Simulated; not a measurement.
# Ga2As2Ir2, r2SCAN: a self-consistent calculation at fixed positions

Program: an electronic-structure code (development build), plane waves with its own PAW datasets. The cell is a known structure type with other elements put in, at an estimated volume. It was generated, and needn't be a real material.

## Input

Lengths are in Å, energies in eV and positions fractional. Keys for the starting density, mixing and convergence are left out.

```yaml
crystal:
  lattice:
    - [4.466057, 0.0, 0.0]
    - [-2.233028, 3.867721, 0.0]
    - [0.0, 0.0, 5.753866]
  atoms:
    - { symbol: Ga, position: [0.3333, 0.6667, 0.75] }
    - { symbol: Ga, position: [0.6666, 0.3333, 0.25] }
    - { symbol: As, position: [0.3333, 0.6667, 0.25] }
    - { symbol: As, position: [0.6666, 0.3333, 0.75] }
    - { symbol: Ir, position: [0.0, 0.0, 0.0] }
    - { symbol: Ir, position: [0.0, 0.0, 0.5] }
kpoints:
  mp_grid: { grid: [5, 5, 3], shift: [0.0, 0.0, 0.0] }
magnetization:
  spin_polarized: false
scf:
  occupations: { method: gaussian, width: 0.0528 }
  lower_state_search: "off"
hamiltonian:
  pseudopotentials: { kind: paw }
  xc: r2scan
basis:
  ecutwfc: 500
```

## Result

- Free energy: -41204.0400 eV per cell, -6867.3400 eV per atom (its zero depends on the PAW datasets)
- Energy extrapolated to zero smearing: -41204.0365 eV per cell
- Valence electrons: 90
- k-points at the start of the run: 18
- Spin: not polarised

Electrons near each atom are the smooth valence density's integral over a sphere (radii in Å: Ga 1.40, As 1.40, Ir 1.40). The spheres may overlap, only waves up to 11 Å⁻¹ are summed, and the values aren't ionic charges.

| Atom | Electrons |
|---|---|
| Ga 1 | 12.02 |
| Ga 2 | 12.02 |
| As 3 | 14.06 |
| As 4 | 14.06 |
| Ir 5 | 15.76 |
| Ir 6 | 15.76 |

Long-wave Fourier components of the smooth valence density, as its integral over the cell times exp(-iG·r), in electrons:

| h k l | d, Å | Re | Im |
|---|---|---|---|
| 0 1 0 | 3.868 | 2.75 | 0.00 |
| 1 -1 0 | 3.868 | 2.73 | -0.01 |
| 1 0 0 | 3.868 | 2.73 | -0.01 |
| 0 1 1 | 3.210 | 1.87 | 0.00 |
| 0 1 -1 | 3.210 | -1.87 | 0.00 |
| 1 0 1 | 3.210 | -1.87 | 0.00 |
| 1 0 -1 | 3.210 | 1.87 | 0.00 |
| 1 -1 1 | 3.210 | 1.87 | 0.00 |
| 1 -1 -1 | 3.210 | -1.87 | 0.00 |
| 0 0 2 | 2.877 | -18.0 | 0.00 |
| 0 1 2 | 2.308 | 30.4 | 0.00 |
| 0 1 -2 | 2.308 | 30.4 | 0.00 |
| 1 0 2 | 2.308 | 30.4 | 0.00 |
| 1 0 -2 | 2.308 | 30.4 | 0.00 |

This state isn't known to be the ground state.
